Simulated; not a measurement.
# Ni2Rh2Eu2, PBE: a self-consistent calculation at fixed positions

Program: an electronic-structure code (development build), plane waves with its own PAW datasets. The cell is a known structure type with other elements put in, at an estimated volume. It was generated, and needn't be a real material.

## Input

Lengths are in Å, energies in eV and positions fractional. Keys for the starting density, mixing and convergence are left out.

```yaml
crystal:
  lattice:
    - [3.913915, 0.0, 0.0]
    - [0.0, 3.913915, 0.0]
    - [0.0, 0.0, 6.788875]
  atoms:
    - { symbol: Ni, position: [0.75, 0.25, 0.0] }
    - { symbol: Ni, position: [0.25, 0.75, 0.0] }
    - { symbol: Rh, position: [0.25, 0.25, 0.3604] }
    - { symbol: Rh, position: [0.75, 0.75, 0.6396] }
    - { symbol: Eu, position: [0.25, 0.25, 0.7508] }
    - { symbol: Eu, position: [0.75, 0.75, 0.2492] }
kpoints:
  mp_grid: { grid: [5, 5, 3], shift: [0.0, 0.0, 0.5] }
magnetization:
  spin_polarized: false
scf:
  occupations: { method: gaussian, width: 0.2735 }
  lower_state_search: "off"
hamiltonian:
  pseudopotentials: { kind: paw }
  xc: pbe
basis:
  ecutwfc: 420
```

## Result

- Free energy: -42005.1825 eV per cell, -7000.8638 eV per atom (its zero depends on the PAW datasets)
- Energy extrapolated to zero smearing: -42004.3129 eV per cell
- Valence electrons: 104
- k-points at the start of the run: 12
- Spin: not polarised

Electrons near each atom are the smooth valence density's integral over a sphere (radii in Å: Ni 1.38, Rh 1.40, Eu 1.40). The spheres may overlap, only waves up to 11 Å⁻¹ are summed, and the values aren't ionic charges.

| Atom | Electrons |
|---|---|
| Ni 1 | 17.69 |
| Ni 2 | 17.69 |
| Rh 3 | 16.18 |
| Rh 4 | 16.18 |
| Eu 5 | 15.21 |
| Eu 6 | 15.21 |

Long-wave Fourier components of the smooth valence density, as its integral over the cell times exp(-iG·r), in electrons:

| h k l | d, Å | Re | Im |
|---|---|---|---|
| 0 0 1 | 6.789 | 14.3 | 0.00 |
| 0 0 2 | 3.394 | 3.16 | 0.00 |
| 0 1 1 | 3.391 | 3.18 | 0.00 |
| 0 1 -1 | 3.391 | -3.18 | 0.00 |
| 1 0 1 | 3.391 | 3.18 | 0.00 |
| 1 0 -1 | 3.391 | -3.18 | 0.00 |
| 1 1 0 | 2.768 | -11.6 | 0.00 |
| 1 -1 0 | 2.768 | 11.6 | 0.00 |
| 0 1 2 | 2.564 | 18.3 | 0.00 |
| 0 1 -2 | 2.564 | -18.3 | 0.00 |
| 1 0 2 | 2.564 | 18.3 | 0.00 |
| 1 0 -2 | 2.564 | -18.3 | 0.00 |
| 1 1 1 | 2.563 | 36.7 | 0.00 |
| 1 1 -1 | 2.563 | 36.7 | 0.00 |

This state isn't known to be the ground state.
